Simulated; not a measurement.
# GdH2, PBE: a self-consistent calculation at fixed positions

Program: an electronic-structure code (development build), plane waves with its own PAW datasets. The cell is strained, with displaced atoms. It was generated, and needn't be a real material.

## Input

Lengths are in Å, energies in eV and positions fractional. Keys for the starting density, mixing and convergence are left out.

```yaml
crystal:
  lattice:
    - [-0.081324, 2.712911, 2.807498]
    - [2.758892, 0.012051, 2.714124]
    - [2.738271, 2.598916, 0.032671]
  atoms:
    - { symbol: Gd, position: [0.085132, 0.007793, 0.934175] }
    - { symbol: H, position: [0.297738, 0.263771, 0.275649] }
    - { symbol: H, position: [0.734837, 0.797593, 0.78753] }
kpoints:
  mp_grid: { grid: [6, 6, 6], shift: [0.0, 0.0, 0.5] }
magnetization:
  spin_polarized: false
scf:
  occupations: { method: fermi_dirac }
  lower_state_search: "off"
hamiltonian:
  pseudopotentials: { kind: paw }
  xc: pbe
basis:
  ecutwfc: 420
```

## Result

- Free energy: -9358.4694 eV per cell, -3119.4898 eV per atom (its zero depends on the PAW datasets)
- Energy extrapolated to zero smearing: -9358.0704 eV per cell
- Valence electrons: 20
- k-points at the start of the run: 108
- Spin: not polarised

Electrons near each atom are the smooth valence density's integral over a sphere (radii in Å: Gd 1.40, H 0.66). The spheres may overlap, only waves up to 11 Å⁻¹ are summed, and the values aren't ionic charges.

| Atom | Electrons |
|---|---|
| Gd 1 | 15.84 |
| H 2 | 0.69 |
| H 3 | 0.67 |

Long-wave Fourier components of the smooth valence density, as the integral over the cell of the density times exp(-iG·r), in electrons:

| h k l | d, Å | Re | Im |
|---|---|---|---|
| 1 0 0 | 3.260 | 9.37 | -5.69 |
| 1 1 1 | 3.134 | 10.8 | -1.90 |
| 0 1 0 | 3.113 | 11.0 | -0.57 |
| 0 0 1 | 3.079 | 9.92 | 4.28 |
| 0 1 1 | 2.787 | 7.89 | 4.13 |
| 1 1 0 | 2.742 | 6.73 | -4.96 |
| 1 0 1 | 2.646 | 8.02 | -0.73 |
| 1 0 -1 | 1.975 | 4.75 | -5.22 |
| 1 -1 0 | 1.955 | 6.59 | -2.92 |
| 2 1 1 | 1.950 | 5.63 | -4.66 |
| 1 2 1 | 1.935 | 6.88 | -1.96 |
| 1 1 2 | 1.885 | 6.54 | 0.90 |
| 0 1 -1 | 1.862 | 6.15 | -2.64 |
| 1 -1 -1 | 1.705 | 3.31 | -3.82 |

This state isn't known to be the ground state. Spin polarisation was switched off, and a magnetic state may lie much lower.
